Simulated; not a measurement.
# K2NiO2, r2SCAN0: a self-consistent calculation at fixed positions

Program: an electronic-structure code (development build), plane waves with its own PAW datasets. The cell matches entry 1530497 of the Crystallography Open Database, at 1.029 times its volume per atom.

## Input

Lengths are in Å, energies in eV and positions fractional. Keys for the starting density, mixing and convergence are left out.

```yaml
crystal:
  lattice:
    - [0.0, 3.990678, 0.0]
    - [3.990678, 0.0, 0.0]
    - [1.995339, 1.995339, -6.480712]
  atoms:
    - { symbol: K, position: [0.6574, 0.6574, 0.6852], spin: 0.0 }
    - { symbol: K, position: [0.3426, 0.3426, 0.3148], spin: 0.0 }
    - { symbol: Ni, position: [0.0, 0.0, 0.0], spin: 2.0 }
    - { symbol: O, position: [0.8686, 0.8686, 0.2628], spin: 0.0 }
    - { symbol: O, position: [0.1314, 0.1314, 0.7372], spin: 0.0 }
kpoints:
  mp_grid: { grid: [3, 3, 2], shift: [0, 0, 0] }
magnetization:
  spin_polarized: true
scf:
  occupations: { method: fermi_dirac }
hamiltonian:
  pseudopotentials: { kind: paw }
  xc: r2scan0
basis:
  ecutwfc: 500
```

## Result

The hybrid ran on the mesh above. Its free energy and density were then corrected to a 5×5×3 mesh, by adding the change that an r2SCAN run showed between the two meshes.

- Free energy: -10065.4454 eV per cell, -2013.0891 eV per atom (its zero depends on the PAW datasets)
- Valence electrons: 48
- k-points at the start of the run: 8
- Spin: collinear
- Total spin moment of the cell: about 2.0 μB

Electrons near each atom are the smooth valence density's integral over a sphere (radii in Å: K 1.40, Ni 1.38, O 0.95). The spheres may overlap, only waves up to 11 Å⁻¹ are summed, and the values aren't ionic charges. The spin moments are the program's own, from other spheres that don't overlap.

| Atom | Electrons | Spin moment, μB |
|---|---|---|
| K 1 | 7.85 | 0.00 |
| K 2 | 7.85 | 0.00 |
| Ni 3 | 18.49 | 1.49 |
| O 4 | 5.69 | 0.24 |
| O 5 | 5.69 | 0.24 |

Long-wave Fourier components of the smooth valence density, as its integral over the cell times exp(-iG·r), in electrons:

| h k l | d, Å | Re | Im |
|---|---|---|---|
| 0 0 1 | 6.481 | 9.66 | 0.00 |
| 0 1 0 | 3.814 | 15.2 | 0.00 |
| 1 0 0 | 3.814 | 15.2 | 0.00 |
| 0 1 1 | 3.814 | 15.2 | 0.00 |
| 1 0 1 | 3.814 | 15.2 | 0.00 |
| 0 0 2 | 3.240 | -3.15 | 0.00 |
| 0 1 -1 | 2.932 | 16.0 | 0.00 |
| 1 0 -1 | 2.932 | 16.0 | 0.00 |
| 0 1 2 | 2.932 | 16.0 | 0.00 |
| 1 0 2 | 2.932 | 16.0 | 0.00 |
| 1 1 1 | 2.822 | 31.2 | 0.00 |
| 1 -1 0 | 2.822 | 31.2 | 0.00 |
| 1 1 0 | 2.587 | 8.24 | 0.00 |
| 1 -1 1 | 2.587 | 8.24 | 0.00 |

This state isn't known to be the ground state.
